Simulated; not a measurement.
# PbCu6Ag8, a composed functional: a self-consistent calculation at fixed positions

Program: an electronic-structure code (development build), plane waves with its own PAW datasets. The cell is a known structure type with other elements put in, at an estimated volume. It was generated, and needn't be a real material.

## Input

Lengths are in Å, energies in eV and positions fractional. Keys for the starting density, mixing and convergence are left out.

```yaml
crystal:
  lattice:
    - [0.0, 5.466387, 5.466387]
    - [5.466387, 0.0, 5.466387]
    - [5.466387, 5.466387, 0.0]
  atoms:
    - { symbol: Pb, position: [0.0, 0.0, 0.0] }
    - { symbol: Cu, position: [0.0, 0.0, 0.5] }
    - { symbol: Cu, position: [0.5, 0.5, 0.0] }
    - { symbol: Cu, position: [0.5, 0.0, 0.0] }
    - { symbol: Cu, position: [0.0, 0.5, 0.5] }
    - { symbol: Cu, position: [0.5, 0.0, 0.5] }
    - { symbol: Cu, position: [0.0, 0.5, 0.0] }
    - { symbol: Ag, position: [0.145, 0.145, 0.145] }
    - { symbol: Ag, position: [0.435, 0.855, 0.855] }
    - { symbol: Ag, position: [0.145, 0.145, 0.565] }
    - { symbol: Ag, position: [0.855, 0.435, 0.855] }
    - { symbol: Ag, position: [0.565, 0.145, 0.145] }
    - { symbol: Ag, position: [0.855, 0.855, 0.855] }
    - { symbol: Ag, position: [0.145, 0.565, 0.145] }
    - { symbol: Ag, position: [0.855, 0.855, 0.435] }
kpoints:
  mp_grid: { grid: [3, 3, 3], shift: [0.0, 0.0, 0.0] }
magnetization:
  spin_polarized: false
scf:
  occupations: { method: fermi_dirac, width: 0.1364 }
  lower_state_search: "off"
hamiltonian:
  pseudopotentials: { kind: paw }
  xc:
    exchange: { pbe: { weight: 1.0, kappa: 1.119, mu: 0.1373 } }
    correlation: pbe
basis:
  ecutwfc: 420
```

## Result

- Free energy: -111508.2090 eV per cell, -7433.8806 eV per atom (its zero depends on the PAW datasets)
- Energy extrapolated to zero smearing: -111507.9830 eV per cell
- Valence electrons: 280
- k-points at the start of the run: 4
- Spin: not polarised

Electrons near each atom are the smooth valence density's integral over a sphere (radii in Å: Pb 1.40, Cu 1.40, Ag 1.40). The spheres may overlap, only waves up to 11 Å⁻¹ are summed, and the values aren't ionic charges.

| Atom | Electrons |
|---|---|
| Pb 1 | 12.25 |
| Cu 2 | 19.12 |
| Cu 3 | 19.12 |
| Cu 4 | 19.12 |
| Cu 5 | 19.12 |
| Cu 6 | 19.12 |
| Cu 7 | 19.12 |
| Ag 8 | 18.37 |
| Ag 9 | 18.37 |
| Ag 10 | 18.37 |
| Ag 11 | 18.37 |
| Ag 12 | 18.37 |
| Ag 13 | 18.37 |
| Ag 14 | 18.37 |
| Ag 15 | 18.37 |

Long-wave Fourier components of the smooth valence density, as its integral over the cell times exp(-iG·r), in electrons:

| h k l | d, Å | Re | Im |
|---|---|---|---|
| 0 0 1 | 6.312 | 43.3 | 0.00 |
| 0 1 0 | 6.312 | 43.3 | 0.00 |
| 1 0 0 | 6.312 | 43.3 | 0.00 |
| 1 1 1 | 6.312 | 43.3 | 0.00 |
| 0 1 1 | 5.466 | -56.4 | 0.00 |
| 1 0 1 | 5.466 | -56.4 | 0.00 |
| 1 1 0 | 5.466 | -56.4 | 0.00 |
| 0 1 -1 | 3.865 | -15.5 | 0.00 |
| 1 0 -1 | 3.865 | -15.5 | 0.00 |
| 1 1 2 | 3.865 | -15.5 | 0.00 |
| 1 2 1 | 3.865 | -15.5 | 0.00 |
| 1 -1 0 | 3.865 | -15.5 | 0.00 |
| 2 1 1 | 3.865 | -15.5 | 0.00 |
| 0 1 2 | 3.296 | -28.8 | 0.00 |

This state isn't known to be the ground state.
